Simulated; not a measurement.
# Cu2CaS2, a composed functional: a self-consistent calculation at fixed positions

Program: an electronic-structure code (development build), plane waves with its own PAW datasets. The cell is strained, with displaced atoms. It was generated, and needn't be a real material.

## Input

Lengths are in Å, energies in eV and positions fractional. Keys for the starting density, mixing and convergence are left out.

```yaml
crystal:
  lattice:
    - [1.996357, 3.462349, 0.039161]
    - [-2.012092, 3.471433, 0.029749]
    - [0.015582, 0.065868, 6.541691]
  atoms:
    - { symbol: Cu, position: [0.325996, 0.359278, 0.369383] }
    - { symbol: Cu, position: [0.693223, 0.663786, 0.617003] }
    - { symbol: Ca, position: [0.00631, 0.998087, 0.003913] }
    - { symbol: S, position: [0.282545, 0.387924, 0.71899] }
    - { symbol: S, position: [0.760656, 0.593076, 0.236206] }
kpoints:
  mp_grid: { grid: [5, 5, 3], shift: [0.5, 0.0, 0.0] }
magnetization:
  spin_polarized: false
scf:
  occupations: { method: fermi_dirac }
  lower_state_search: "off"
hamiltonian:
  pseudopotentials: { kind: paw }
  xc:
    exchange: { pbe: { weight: 1.0, kappa: 0.675, mu: 0.2435 } }
    correlation: lyp
basis:
  ecutwfc: 420
```

## Result

- Free energy: -16905.5923 eV per cell, -3381.1185 eV per atom (its zero depends on the PAW datasets)
- Energy extrapolated to zero smearing: -16905.5923 eV per cell
- Valence electrons: 60
- k-points at the start of the run: 38
- Spin: not polarised

Electrons near each atom are the smooth valence density's integral over a sphere (radii in Å: Cu 1.40, Ca 1.40, S 1.32). The spheres may overlap, only waves up to 11 Å⁻¹ are summed, and the values aren't ionic charges.

| Atom | Electrons |
|---|---|
| Cu 1 | 18.68 |
| Cu 2 | 18.60 |
| Ca 3 | 8.50 |
| S 4 | 5.54 |
| S 5 | 5.56 |

Long-wave Fourier components of the smooth valence density, as its integral over the cell times exp(-iG·r), in electrons:

| h k l | d, Å | Re | Im |
|---|---|---|---|
| 0 0 1 | 6.541 | -17.4 | -1.36 |
| 0 1 0 | 3.477 | -16.8 | 1.06 |
| 1 1 0 | 3.466 | -13.1 | 2.18 |
| 1 0 0 | 3.463 | -6.61 | 0.60 |
| 0 0 2 | 3.270 | 0.56 | -1.98 |
| 1 1 1 | 3.088 | 29.7 | -3.18 |
| 1 0 1 | 3.079 | 0.90 | -0.15 |
| 0 1 1 | 3.078 | 4.36 | 0.79 |
| 0 1 -1 | 3.063 | 31.4 | -2.87 |
| 1 0 -1 | 3.043 | 27.6 | -1.37 |
| 1 1 -1 | 3.038 | 3.44 | 0.17 |
| 1 1 2 | 2.403 | -15.9 | 1.14 |
| 1 0 2 | 2.395 | 28.1 | 0.14 |
| 0 1 2 | 2.389 | 27.7 | 0.90 |

This state isn't known to be the ground state.
